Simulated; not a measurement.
# Au2Br6Cs2, PBEsol: a self-consistent calculation at fixed positions

Program: an electronic-structure code (development build), plane waves with its own PAW datasets. The cell is a slab in vacuum. It was generated, and needn't be a real material.

## Input

Lengths are in Å, energies in eV and positions fractional. Keys for the starting density, mixing and convergence are left out.

```yaml
crystal:
  lattice:
    - [10.903781, 0.0, 0.0]
    - [-5.657848, 12.432078, 0.0]
    - [0.0, 0.0, 14.526301]
  atoms:
    - { symbol: Au, position: [0.890425, 0.092134, 0.073751] }
    - { symbol: Au, position: [0.41617, 0.109005, 0.037686] }
    - { symbol: Br, position: [0.015019, 0.286699, 0.162631] }
    - { symbol: Br, position: [0.694056, 0.122314, 0.048052] }
    - { symbol: Br, position: [0.512126, 0.328484, 0.155749] }
    - { symbol: Br, position: [0.127131, 0.096112, 0.053205] }
    - { symbol: Br, position: [0.673722, 0.641849, 0.037024] }
    - { symbol: Br, position: [0.147266, 0.591353, 0.073501] }
    - { symbol: Cs, position: [0.982547, 0.796349, 0.148839] }
    - { symbol: Cs, position: [0.501609, 0.796885, 0.149564] }
kpoints:
  mp_grid: { grid: [2, 2, 1], shift: [0.5, 0.0, 0.0] }
magnetization:
  spin_polarized: false
scf:
  occupations: { method: fermi_dirac }
  lower_state_search: "off"
hamiltonian:
  pseudopotentials: { kind: paw }
  xc: pbesol
basis:
  ecutwfc: 420
```

## Result

- Free energy: -53605.0844 eV per cell, -5360.5084 eV per atom (its zero depends on the PAW datasets)
- Energy extrapolated to zero smearing: -53604.8441 eV per cell
- Valence electrons: 98
- k-points at the start of the run: 2
- Spin: not polarised

Electrons near each atom are the smooth valence density's integral over a sphere (radii in Å: Au 1.40, Br 1.40, Cs 1.40). The spheres may overlap, only waves up to 11 Å⁻¹ are summed, and the values aren't ionic charges.

| Atom | Electrons |
|---|---|
| Au 1 | 17.73 |
| Au 2 | 17.49 |
| Br 3 | 5.85 |
| Br 4 | 6.07 |
| Br 5 | 5.80 |
| Br 6 | 5.98 |
| Br 7 | 5.94 |
| Br 8 | 5.90 |
| Cs 9 | 6.67 |
| Cs 10 | 6.66 |

Long-wave Fourier components of the smooth valence density, as its integral over the cell times exp(-iG·r), in electrons:

| h k l | d, Å | Re | Im |
|---|---|---|---|
| 0 0 1 | 14.526 | 77.7 | -46.2 |
| 0 1 0 | 12.432 | 29.6 | -18.4 |
| 1 -1 0 | 10.046 | 2.57 | 3.63 |
| 1 0 0 | 9.924 | 1.55 | 5.25 |
| 0 1 1 | 9.445 | 22.0 | -26.4 |
| 0 1 -1 | 9.445 | 32.8 | -7.70 |
| 1 -1 1 | 8.263 | 6.88 | -0.68 |
| 1 -1 -1 | 8.263 | -4.06 | 3.40 |
| 1 0 1 | 8.194 | 2.59 | -0.16 |
| 1 0 -1 | 8.194 | -3.02 | 8.63 |
| 0 0 2 | 7.263 | 35.6 | -61.3 |
| 1 -2 0 | 6.651 | 0.52 | 0.17 |
| 1 1 0 | 6.546 | 1.12 | 4.19 |
| 0 1 2 | 6.271 | 11.9 | -30.7 |

This state isn't known to be the ground state.
